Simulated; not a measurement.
# BaCeCo2O5, PBE: a self-consistent calculation at fixed positions

Program: an electronic-structure code (development build), plane waves with its own PAW datasets. The cell is a known structure type with other elements put in, then strained and with its atoms displaced. It was generated, and needn't be a real material.

## Input

Lengths are in Å, energies in eV and positions fractional. Keys for the starting density, mixing and convergence are left out.

```yaml
crystal:
  lattice:
    - [3.864494, -0.01346, -0.012008]
    - [-0.01346, 3.899085, 0.022803]
    - [-0.023146, 0.043953, 7.616999]
  atoms:
    - { symbol: Ba, position: [0.006301, 0.980525, 0.997852] }
    - { symbol: Ce, position: [0.9818, 0.004824, 0.510875] }
    - { symbol: Co, position: [0.47363, 0.490501, 0.256484] }
    - { symbol: Co, position: [0.510741, 0.529289, 0.722117] }
    - { symbol: O, position: [0.51447, 0.507509, 0.986961] }
    - { symbol: O, position: [0.948731, 0.51242, 0.309091] }
    - { symbol: O, position: [0.474686, 0.992089, 0.305529] }
    - { symbol: O, position: [0.013498, 0.494537, 0.707391] }
    - { symbol: O, position: [0.519783, 0.984743, 0.687043] }
kpoints:
  mp_grid: { grid: [5, 5, 3], shift: [0.0, 0.5, 0.0] }
magnetization:
  spin_polarized: false
scf:
  occupations: { method: fermi_dirac }
  lower_state_search: "off"
hamiltonian:
  pseudopotentials: { kind: paw }
  xc: pbe
basis:
  ecutwfc: 420
```

## Result

- Free energy: -25620.1530 eV per cell, -2846.6837 eV per atom (its zero depends on the PAW datasets)
- Energy extrapolated to zero smearing: -25620.0363 eV per cell
- Valence electrons: 86
- k-points at the start of the run: 38
- Spin: not polarised

Electrons near each atom are the smooth valence density's integral over a sphere (radii in Å: Ba 1.40, Ce 1.40, Co 1.39, O 0.95). The spheres may overlap, only waves up to 11 Å⁻¹ are summed, and the values aren't ionic charges.

| Atom | Electrons |
|---|---|
| Ba 1 | 7.40 |
| Ce 2 | 9.39 |
| Co 3 | 17.08 |
| Co 4 | 17.42 |
| O 5 | 5.62 |
| O 6 | 5.66 |
| O 7 | 5.65 |
| O 8 | 5.68 |
| O 9 | 5.74 |

Long-wave Fourier components of the smooth valence density, as its integral over the cell times exp(-iG·r), in electrons:

| h k l | d, Å | Re | Im |
|---|---|---|---|
| 0 0 1 | 7.617 | -7.30 | 1.11 |
| 0 1 0 | 3.899 | -21.2 | 3.36 |
| 1 0 0 | 3.864 | -21.4 | 0.67 |
| 0 0 2 | 3.808 | -25.8 | -3.03 |
| 0 1 1 | 3.487 | -6.79 | 0.34 |
| 1 0 -1 | 3.455 | -0.09 | -1.39 |
| 0 1 -1 | 3.454 | -0.95 | 0.04 |
| 1 0 1 | 3.438 | -5.32 | -0.34 |
| 1 -1 0 | 2.754 | 18.3 | 1.90 |
| 0 1 2 | 2.740 | 26.5 | -0.53 |
| 1 1 0 | 2.735 | 17.4 | -1.90 |
| 1 0 -2 | 2.721 | 24.6 | -1.49 |
| 0 1 -2 | 2.709 | 25.0 | -2.44 |
| 1 0 2 | 2.704 | 24.8 | 4.23 |

This state isn't known to be the ground state.
